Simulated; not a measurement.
# Co4Se8, PBE: a self-consistent calculation at fixed positions

Program: an electronic-structure code (development build), plane waves with its own PAW datasets. The cell is a known structure type with other elements put in, then strained and with its atoms displaced. It was generated, and needn't be a real material.

## Input

Lengths are in Å, energies in eV and positions fractional. Keys for the starting density, mixing and convergence are left out.

```yaml
crystal:
  lattice:
    - [5.813074, 0.175654, -0.070218]
    - [0.175654, 5.726764, 0.008306]
    - [-0.070218, 0.008306, 5.998364]
  atoms:
    - { symbol: Co, position: [0.038783, 0.995024, 0.009772] }
    - { symbol: Co, position: [0.511263, 0.990305, 0.475903] }
    - { symbol: Co, position: [0.50748, 0.49798, 0.996187] }
    - { symbol: Co, position: [0.999093, 0.482253, 0.477385] }
    - { symbol: Se, position: [0.415633, 0.392104, 0.40276] }
    - { symbol: Se, position: [0.09233, 0.595706, 0.872851] }
    - { symbol: Se, position: [0.894327, 0.140791, 0.618206] }
    - { symbol: Se, position: [0.600144, 0.892112, 0.111812] }
    - { symbol: Se, position: [0.601018, 0.596706, 0.602306] }
    - { symbol: Se, position: [0.898456, 0.405756, 0.136545] }
    - { symbol: Se, position: [0.129686, 0.876913, 0.37899] }
    - { symbol: Se, position: [0.381561, 0.183846, 0.902858] }
kpoints:
  mp_grid: { grid: [3, 3, 3], shift: [0.5, 0.0, 0.0] }
magnetization:
  spin_polarized: false
scf:
  occupations: { method: fermi_dirac }
  lower_state_search: "off"
hamiltonian:
  pseudopotentials: { kind: paw }
  xc: pbe
basis:
  ecutwfc: 420
```

## Result

- Free energy: -64256.5861 eV per cell, -5354.7155 eV per atom (its zero depends on the PAW datasets)
- Energy extrapolated to zero smearing: -64256.4211 eV per cell
- Valence electrons: 196
- k-points at the start of the run: 14
- Spin: not polarised

Electrons near each atom are the smooth valence density's integral over a sphere (radii in Å: Co 1.39, Se 1.40). The spheres may overlap, only waves up to 11 Å⁻¹ are summed, and the values aren't ionic charges.

| Atom | Electrons |
|---|---|
| Co 1 | 16.71 |
| Co 2 | 16.85 |
| Co 3 | 17.17 |
| Co 4 | 17.17 |
| Se 5 | 15.57 |
| Se 6 | 15.22 |
| Se 7 | 15.14 |
| Se 8 | 15.11 |
| Se 9 | 15.56 |
| Se 10 | 15.34 |
| Se 11 | 15.12 |
| Se 12 | 15.42 |

Long-wave Fourier components of the smooth valence density, as the integral over the cell of the density times exp(-iG·r), in electrons:

| h k l | d, Å | Re | Im |
|---|---|---|---|
| 0 0 1 | 5.997 | -1.77 | -6.61 |
| 1 0 0 | 5.804 | -1.81 | -2.75 |
| 0 1 0 | 5.719 | -10.0 | -6.31 |
| 1 0 -1 | 4.221 | 0.98 | -6.02 |
| 1 1 0 | 4.204 | 0.07 | -4.29 |
| 0 1 1 | 4.147 | 6.57 | -6.32 |
| 0 1 -1 | 4.131 | -3.69 | 5.22 |
| 1 0 1 | 4.122 | 2.09 | -3.94 |
| 1 -1 0 | 3.955 | 0.35 | -4.12 |
| 1 1 -1 | 3.466 | 11.6 | -0.12 |
| 1 1 1 | 3.419 | 1.23 | 8.24 |
| 1 -1 -1 | 3.331 | 21.7 | -15.6 |
| 1 -1 1 | 3.273 | 15.6 | 1.60 |
| 0 0 2 | 2.998 | 61.2 | 5.84 |

This state isn't known to be the ground state. Spin polarisation was switched off, and a magnetic state may lie much lower.
